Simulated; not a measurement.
# Ba4As2, PBE: a self-consistent calculation at fixed positions

Program: an electronic-structure code (development build), plane waves with its own PAW datasets. The cell matches entry 9008352 of the Crystallography Open Database, at 1.011 times its volume per atom.

## Input

Lengths are in Å, energies in eV and positions fractional. Keys for the starting density, mixing and convergence are left out.

```yaml
crystal:
  lattice:
    - [0.0, 5.148719, 0.0]
    - [5.148719, 0.0, 0.0]
    - [2.574359, 2.574359, -8.711673]
  atoms:
    - { symbol: Ba, position: [0.5, 0.0, 0.0] }
    - { symbol: Ba, position: [0.0, 0.5, 0.0] }
    - { symbol: Ba, position: [0.325, 0.325, 0.35] }
    - { symbol: Ba, position: [0.675, 0.675, 0.65] }
    - { symbol: As, position: [0.136, 0.136, 0.728] }
    - { symbol: As, position: [0.864, 0.864, 0.272] }
kpoints:
  mp_grid: { grid: [4, 4, 2], shift: [0.0, 0.0, 0.0] }
magnetization:
  spin_polarized: false
scf:
  occupations: { method: fermi_dirac }
  lower_state_search: "off"
hamiltonian:
  pseudopotentials: { kind: paw }
  xc: pbe
basis:
  ecutwfc: 420
```

## Result

- Free energy: -33515.4821 eV per cell, -5585.9137 eV per atom (its zero depends on the PAW datasets)
- Energy extrapolated to zero smearing: -33515.4197 eV per cell
- Valence electrons: 70
- k-points at the start of the run: 14
- Spin: not polarised

Electrons near each atom are the smooth valence density's integral over a sphere (radii in Å: Ba 1.40, As 1.40). The spheres may overlap, only waves up to 11 Å⁻¹ are summed, and the values aren't ionic charges.

| Atom | Electrons |
|---|---|
| Ba 1 | 7.42 |
| Ba 2 | 7.42 |
| Ba 3 | 7.35 |
| Ba 4 | 7.35 |
| As 5 | 13.96 |
| As 6 | 13.96 |

Long-wave Fourier components of the smooth valence density, as its integral over the cell times exp(-iG·r), in electrons:

| h k l | d, Å | Re | Im |
|---|---|---|---|
| 0 0 1 | 8.712 | 3.20 | 0.00 |
| 0 1 1 | 4.938 | 11.2 | 0.00 |
| 1 0 1 | 4.938 | 11.2 | 0.00 |
| 0 1 0 | 4.938 | 11.2 | 0.00 |
| 1 0 0 | 4.938 | 11.2 | 0.00 |
| 0 0 2 | 4.356 | -15.9 | 0.00 |
| 0 1 2 | 3.853 | -9.99 | 0.00 |
| 0 1 -1 | 3.853 | -10.0 | 0.00 |
| 1 0 2 | 3.853 | -9.99 | 0.00 |
| 1 0 -1 | 3.853 | -10.0 | 0.00 |
| 1 1 1 | 3.641 | 22.9 | 0.00 |
| 1 -1 0 | 3.641 | 22.9 | 0.00 |
| 1 -1 1 | 3.359 | -16.0 | 0.00 |
| 1 -1 -1 | 3.359 | -16.0 | 0.00 |

This state isn't known to be the ground state.
